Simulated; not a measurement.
# BiO6HoSr2, PBE: a self-consistent calculation at fixed positions

Program: an electronic-structure code (development build), plane waves with its own PAW datasets. The cell is a slab in vacuum. It was generated, and needn't be a real material.

## Input

Lengths are in Å, energies in eV and positions fractional. Keys for the starting density, mixing and convergence are left out.

```yaml
crystal:
  lattice:
    - [5.965308, 0.0, 0.0]
    - [2.899429, 5.277253, 0.0]
    - [0.0, 0.0, 20.63577776]
  atoms:
    - { symbol: Bi, position: [0.281425, 0.32941, 0.58809403] }
    - { symbol: O, position: [0.789571, 0.299325, 0.420009] }
    - { symbol: O, position: [0.285124, 0.802329, 0.41234843] }
    - { symbol: O, position: [0.45394, 0.979536, 0.53023063] }
    - { symbol: O, position: [0.938258, 0.493008, 0.53567775] }
    - { symbol: O, position: [0.458629, 0.47167, 0.53539555] }
    - { symbol: O, position: [0.78421, 0.792882, 0.41190597] }
    - { symbol: Ho, position: [0.60951, 0.639551, 0.47310349] }
    - { symbol: Sr, position: [0.291032, 0.293012, 0.41483711] }
    - { symbol: Sr, position: [0.959341, 0.969956, 0.53283777] }
kpoints:
  mp_grid: { grid: [4, 4, 1], shift: [0.5, 0.0, 0.0] }
magnetization:
  spin_polarized: false
scf:
  occupations: { method: fermi_dirac }
  lower_state_search: "off"
hamiltonian:
  pseudopotentials: { kind: paw }
  xc: pbe
efield:
  axis: 3
  dipole_correction: true
basis:
  ecutwfc: 420
```

## Result

- Free energy: -34208.1486 eV per cell, -3420.8149 eV per atom (its zero depends on the PAW datasets)
- Energy extrapolated to zero smearing: -34207.8109 eV per cell
- Valence electrons: 92
- k-points at the start of the run: 8
- Spin: not polarised

Electrons near each atom are the smooth valence density's integral over a sphere (radii in Å: Bi 1.40, O 0.95, Ho 1.40, Sr 1.40). The spheres may overlap, only waves up to 11 Å⁻¹ are summed, and the values aren't ionic charges.

| Atom | Electrons |
|---|---|
| Bi 1 | 13.06 |
| O 2 | 5.46 |
| O 3 | 5.45 |
| O 4 | 5.61 |
| O 5 | 5.63 |
| O 6 | 5.72 |
| O 7 | 5.43 |
| Ho 8 | 19.54 |
| Sr 9 | 7.88 |
| Sr 10 | 7.92 |

Long-wave Fourier components of the smooth valence density, as its integral over the cell times exp(-iG·r), in electrons:

| h k l | d, Å | Re | Im |
|---|---|---|---|
| 0 0 1 | 20.636 | -83.9 | -4.24 |
| 0 0 2 | 10.318 | 62.6 | 6.91 |
| 0 0 3 | 6.879 | -35.1 | -6.90 |
| 0 1 0 | 5.277 | -15.7 | 2.72 |
| 1 0 0 | 5.228 | -15.0 | -0.69 |
| 0 0 4 | 5.159 | 9.71 | 3.98 |
| 1 1 0 | 5.158 | -9.00 | -9.10 |
| 0 1 1 | 5.113 | 21.6 | -5.14 |
| 0 1 -1 | 5.113 | 7.40 | -2.97 |
| 1 0 1 | 5.068 | 21.2 | 0.44 |
| 1 0 -1 | 5.068 | 7.49 | -2.68 |
| 1 1 1 | 5.004 | 0.61 | 6.41 |
| 1 1 -1 | 5.004 | 14.1 | 13.6 |
| 0 1 2 | 4.698 | -23.6 | 8.63 |

This state isn't known to be the ground state.
